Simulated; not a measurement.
# Cs3S2O8H, a composed functional: a self-consistent calculation at fixed positions

Program: an electronic-structure code (development build), plane waves with its own PAW datasets. The cell is a known structure type with other elements put in, at an estimated volume. It was generated, and needn't be a real material.

## Input

Lengths are in Å, energies in eV and positions fractional. Keys for the starting density, mixing and convergence are left out.

```yaml
crystal:
  lattice:
    - [5.309718, 3.11103, 0.0]
    - [5.309718, -3.11103, 0.0]
    - [3.13348, 0.0, -7.608045]
  atoms:
    - { symbol: Cs, position: [0.0, 0.0, 0.0] }
    - { symbol: Cs, position: [0.19775, 0.19775, 0.39309] }
    - { symbol: Cs, position: [0.80225, 0.80225, 0.60691] }
    - { symbol: S, position: [0.42695, 0.42695, 0.76459] }
    - { symbol: S, position: [0.57305, 0.57305, 0.23541] }
    - { symbol: O, position: [0.6984, 0.27338, 0.30997] }
    - { symbol: O, position: [0.72662, 0.3016, 0.69003] }
    - { symbol: O, position: [0.3016, 0.72662, 0.69003] }
    - { symbol: O, position: [0.27338, 0.6984, 0.30997] }
    - { symbol: O, position: [0.39012, 0.39012, 0.97966] }
    - { symbol: O, position: [0.60988, 0.60988, 0.02034] }
    - { symbol: O, position: [0.28684, 0.28684, 0.73664] }
    - { symbol: O, position: [0.71316, 0.71316, 0.26336] }
    - { symbol: H, position: [0.5, 0.5, 0.0] }
kpoints:
  mp_grid: { grid: [4, 4, 3], shift: [0.5, 0.5, 0.0] }
magnetization:
  spin_polarized: false
scf:
  occupations: { method: fermi_dirac }
  lower_state_search: "off"
hamiltonian:
  pseudopotentials: { kind: paw }
  xc: { exchange: r2scan, correlation: pbe }
basis:
  ecutwfc: 500
```

## Result

- Free energy: -23435.2456 eV per cell, -1673.9461 eV per atom (its zero depends on the PAW datasets)
- Energy extrapolated to zero smearing: -23435.2456 eV per cell
- Valence electrons: 88
- k-points at the start of the run: 16
- Spin: not polarised

Electrons near each atom are the smooth valence density's integral over a sphere (radii in Å: Cs 1.40, S 1.32, O 0.95, H 0.66). The spheres may overlap, only waves up to 11 Å⁻¹ are summed, and the values aren't ionic charges.

| Atom | Electrons |
|---|---|
| Cs 1 | 6.72 |
| Cs 2 | 6.71 |
| Cs 3 | 6.71 |
| S 4 | 7.89 |
| S 5 | 7.89 |
| O 6 | 5.78 |
| O 7 | 5.78 |
| O 8 | 5.78 |
| O 9 | 5.78 |
| O 10 | 5.81 |
| O 11 | 5.81 |
| O 12 | 5.77 |
| O 13 | 5.77 |
| H 14 | 0.77 |

Long-wave Fourier components of the smooth valence density, as its integral over the cell times exp(-iG·r), in electrons:

| h k l | d, Å | Re | Im |
|---|---|---|---|
| 0 0 1 | 7.608 | -0.43 | 0.00 |
| 1 0 0 | 5.256 | -14.5 | 0.00 |
| 0 1 0 | 5.256 | -14.5 | 0.00 |
| 1 1 1 | 5.105 | -4.32 | 0.00 |
| 1 1 0 | 4.910 | 16.0 | 0.00 |
| 0 1 1 | 4.807 | 3.12 | 0.00 |
| 1 0 1 | 4.807 | 3.12 | 0.00 |
| 1 0 -1 | 3.963 | -12.5 | 0.00 |
| 0 1 -1 | 3.963 | -12.5 | 0.00 |
| 0 0 2 | 3.804 | -14.0 | 0.00 |
| 1 1 2 | 3.785 | -3.77 | 0.00 |
| 1 1 -1 | 3.554 | 15.2 | 0.00 |
| 0 1 2 | 3.432 | 14.6 | 0.00 |
| 1 0 2 | 3.432 | 14.6 | 0.00 |

This state isn't known to be the ground state.
